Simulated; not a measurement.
# Cu2Na2S4, BLYP +U: a self-consistent calculation at fixed positions

Program: an electronic-structure code (development build), plane waves with its own PAW datasets. The cell is a known structure type with other elements put in, at an estimated volume. It was generated, and needn't be a real material.

## Input

Lengths are in Å, energies in eV and positions fractional. Keys for the starting density, mixing and convergence are left out.

```yaml
crystal:
  lattice:
    - [6.889919, -1.83326, 3.032116]
    - [0.911084, -3.424109, 0.0]
    - [-6.889919, -1.83326, 3.032116]
  atoms:
    - { symbol: Cu, position: [0.0, 0.0, 0.0] }
    - { symbol: Cu, position: [0.5, 0.0, 0.5] }
    - { symbol: Na, position: [0.0, 0.0, 0.5] }
    - { symbol: Na, position: [0.5, 0.0, 0.0] }
    - { symbol: S, position: [0.028, 0.472, 0.236] }
    - { symbol: S, position: [0.528, 0.472, 0.736] }
    - { symbol: S, position: [0.472, 0.528, 0.264] }
    - { symbol: S, position: [0.972, 0.528, 0.764] }
kpoints:
  mp_grid: { grid: [4, 6, 3], shift: [0.5, 0.5, 0.0] }
magnetization:
  spin_polarized: true
scf:
  occupations: { method: fermi_dirac }
hamiltonian:
  pseudopotentials: { kind: paw }
  xc: blyp
  hubbard:
    projectors: atomic
    sites: [{ species: Cu, l: d, u: 4.83, j: 0.71 }]
    double_counting: amf
basis:
  ecutwfc: 420
```

## Result

- Free energy: -19876.6826 eV per cell, -2484.5853 eV per atom (its zero depends on the PAW datasets)
- Energy extrapolated to zero smearing: -19876.5610 eV per cell
- Valence electrons: 80
- k-points at the start of the run: 36
- Spin: collinear, with every site's spin moment under 0.01 μB

Electrons near each atom are the smooth valence density's integral over a sphere (radii in Å: Cu 1.40, Na 1.40, S 1.32). The spheres may overlap, only waves up to 11 Å⁻¹ are summed, and the values aren't ionic charges.

| Atom | Electrons |
|---|---|
| Cu 1 | 18.50 |
| Cu 2 | 18.50 |
| Na 3 | 8.37 |
| Na 4 | 8.37 |
| S 5 | 5.27 |
| S 6 | 5.27 |
| S 7 | 5.27 |
| S 8 | 5.27 |

Long-wave Fourier components of the smooth valence density, as its integral over the cell times exp(-iG·r), in electrons:

| h k l | d, Å | Re | Im |
|---|---|---|---|
| 1 0 -1 | 6.579 | 24.4 | 0.00 |
| 2 0 -2 | 3.290 | 33.4 | 0.00 |
| 1 1 1 | 3.032 | 14.8 | 0.00 |
| 1 1 -1 | 3.032 | 14.8 | 0.00 |
| 1 0 1 | 3.032 | 14.8 | 0.00 |
| 0 1 0 | 2.930 | 31.8 | 0.00 |
| 2 1 0 | 2.930 | 31.8 | 0.00 |
| 0 0 2 | 2.930 | 31.9 | 0.00 |
| 0 1 2 | 2.606 | 47.0 | 0.00 |
| 2 1 -2 | 2.606 | 47.0 | 0.00 |
| 2 0 0 | 2.606 | 47.0 | 0.00 |
| 3 1 -1 | 2.423 | 11.1 | 0.00 |
| 1 -1 -1 | 2.423 | 11.1 | 0.00 |
| 1 0 -3 | 2.423 | 11.1 | 0.00 |

This state isn't known to be the ground state.
